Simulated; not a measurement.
# LaRh3Ga2, r2SCAN: a self-consistent calculation at fixed positions

Program: an electronic-structure code (development build), plane waves with its own PAW datasets. The cell is a known structure type with other elements put in, at an estimated volume. It was generated, and needn't be a real material.

## Input

Lengths are in Å, energies in eV and positions fractional. Keys for the starting density, mixing and convergence are left out.

```yaml
crystal:
  lattice:
    - [6.028162, 0.0, 0.0]
    - [-3.014081, 5.220543, 0.0]
    - [0.0, 0.0, 3.388734]
  atoms:
    - { symbol: La, position: [0.0, 0.0, 0.0] }
    - { symbol: Rh, position: [0.5, 0.0, 0.5] }
    - { symbol: Rh, position: [0.5, 0.5, 0.5] }
    - { symbol: Rh, position: [0.0, 0.5, 0.5] }
    - { symbol: Ga, position: [0.3333, 0.6667, 0.0] }
    - { symbol: Ga, position: [0.6666, 0.3333, 0.0] }
kpoints:
  mp_grid: { grid: [4, 4, 5], shift: [0.0, 0.0, 0.0] }
magnetization:
  spin_polarized: false
scf:
  occupations: { method: gaussian, width: 0.172 }
  lower_state_search: "off"
hamiltonian:
  pseudopotentials: { kind: paw }
  xc: r2scan
basis:
  ecutwfc: 500
```

## Result

- Free energy: -33095.4760 eV per cell, -5515.9127 eV per atom (its zero depends on the PAW datasets)
- Energy extrapolated to zero smearing: -33095.4546 eV per cell
- Valence electrons: 88
- k-points at the start of the run: 21
- Spin: not polarised

Electrons near each atom are the smooth valence density's integral over a sphere (radii in Å: La 1.40, Rh 1.40, Ga 1.40). The spheres may overlap, only waves up to 11 Å⁻¹ are summed, and the values aren't ionic charges.

| Atom | Electrons |
|---|---|
| La 1 | 8.09 |
| Rh 2 | 16.42 |
| Rh 3 | 16.42 |
| Rh 4 | 16.42 |
| Ga 5 | 12.68 |
| Ga 6 | 12.68 |

Long-wave Fourier components of the smooth valence density, as its integral over the cell times exp(-iG·r), in electrons:

| h k l | d, Å | Re | Im |
|---|---|---|---|
| 0 1 0 | 5.221 | -18.3 | 0.00 |
| 1 0 0 | 5.221 | -18.3 | 0.00 |
| 1 -1 0 | 5.221 | -18.3 | 0.00 |
| 0 0 1 | 3.389 | -11.3 | 0.00 |
| 1 1 0 | 3.014 | 11.3 | 0.01 |
| 1 -2 0 | 3.014 | 11.3 | 0.01 |
| 2 -1 0 | 3.014 | 11.3 | 0.01 |
| 0 1 1 | 2.842 | 4.99 | 0.00 |
| 0 1 -1 | 2.842 | 4.99 | 0.00 |
| 1 0 1 | 2.842 | 4.99 | 0.00 |
| 1 0 -1 | 2.842 | 4.99 | 0.00 |
| 1 -1 1 | 2.842 | 4.99 | 0.00 |
| 1 -1 -1 | 2.842 | 4.99 | 0.00 |
| 0 2 0 | 2.610 | 22.8 | 0.00 |

This state isn't known to be the ground state.
